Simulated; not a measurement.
# I2O4Sr2Bi2, PBE: a self-consistent calculation at fixed positions

Program: an electronic-structure code (development build), plane waves with its own PAW datasets. The cell is strained, with displaced atoms. It was generated, and needn't be a real material.

## Input

Lengths are in Å, energies in eV and positions fractional. Keys for the starting density, mixing and convergence are left out.

```yaml
crystal:
  lattice:
    - [5.829085, 0.001339, 0.006233]
    - [2.912999, -6.725061, -0.000684]
    - [-0.006089, -0.003222, -5.701451]
  atoms:
    - { symbol: I, position: [0.756806, 0.506551, 0.754035] }
    - { symbol: I, position: [0.235944, 0.508987, 0.23613] }
    - { symbol: O, position: [0.246472, 0.015408, 0.032859] }
    - { symbol: O, position: [0.749835, 0.015396, 0.500599] }
    - { symbol: O, position: [0.736262, 0.985914, 0.995001] }
    - { symbol: O, position: [0.248481, 0.021132, 0.535475] }
    - { symbol: Sr, position: [0.446704, 0.201987, 0.740326] }
    - { symbol: Sr, position: [0.596633, 0.773246, 0.251309] }
    - { symbol: Bi, position: [0.078408, 0.848614, 0.797294] }
    - { symbol: Bi, position: [0.944074, 0.149962, 0.227127] }
kpoints:
  mp_grid: { grid: [4, 3, 3], shift: [0.0, 0.5, 0.0] }
magnetization:
  spin_polarized: false
scf:
  occupations: { method: fermi_dirac }
  lower_state_search: "off"
hamiltonian:
  pseudopotentials: { kind: paw }
  xc: pbe
basis:
  ecutwfc: 420
```

## Result

- Free energy: -49183.4159 eV per cell, -4918.3416 eV per atom (its zero depends on the PAW datasets)
- Energy extrapolated to zero smearing: -49183.4159 eV per cell
- Valence electrons: 108
- k-points at the start of the run: 19
- Spin: not polarised

Electrons near each atom are the smooth valence density's integral over a sphere (radii in Å: I 1.40, O 0.95, Sr 1.40, Bi 1.40). The spheres may overlap, only waves up to 11 Å⁻¹ are summed, and the values aren't ionic charges.

| Atom | Electrons |
|---|---|
| I 1 | 15.17 |
| I 2 | 15.17 |
| O 3 | 5.72 |
| O 4 | 5.60 |
| O 5 | 5.65 |
| O 6 | 5.57 |
| Sr 7 | 8.23 |
| Sr 8 | 8.06 |
| Bi 9 | 12.70 |
| Bi 10 | 12.84 |

Long-wave Fourier components of the smooth valence density, as its integral over the cell times exp(-iG·r), in electrons:

| h k l | d, Å | Re | Im |
|---|---|---|---|
| 0 1 0 | 6.726 | 11.4 | 0.40 |
| 0 0 1 | 5.701 | 6.21 | -0.02 |
| 1 0 0 | 5.349 | 9.72 | 0.35 |
| 1 1 0 | 5.348 | 7.54 | -0.74 |
| 0 1 1 | 4.351 | -2.75 | 3.83 |
| 0 1 -1 | 4.347 | 4.66 | 1.94 |
| 1 0 -1 | 3.906 | 15.2 | 0.65 |
| 1 1 -1 | 3.903 | -2.80 | 0.80 |
| 1 1 1 | 3.897 | 8.32 | 1.06 |
| 1 0 1 | 3.896 | -7.32 | -3.76 |
| 1 -1 0 | 3.555 | 5.24 | -0.91 |
| 1 2 0 | 3.553 | 7.08 | -0.05 |
| 0 2 0 | 3.363 | 26.0 | -6.02 |
| 1 -1 -1 | 3.019 | -43.3 | 1.20 |

This state isn't known to be the ground state.
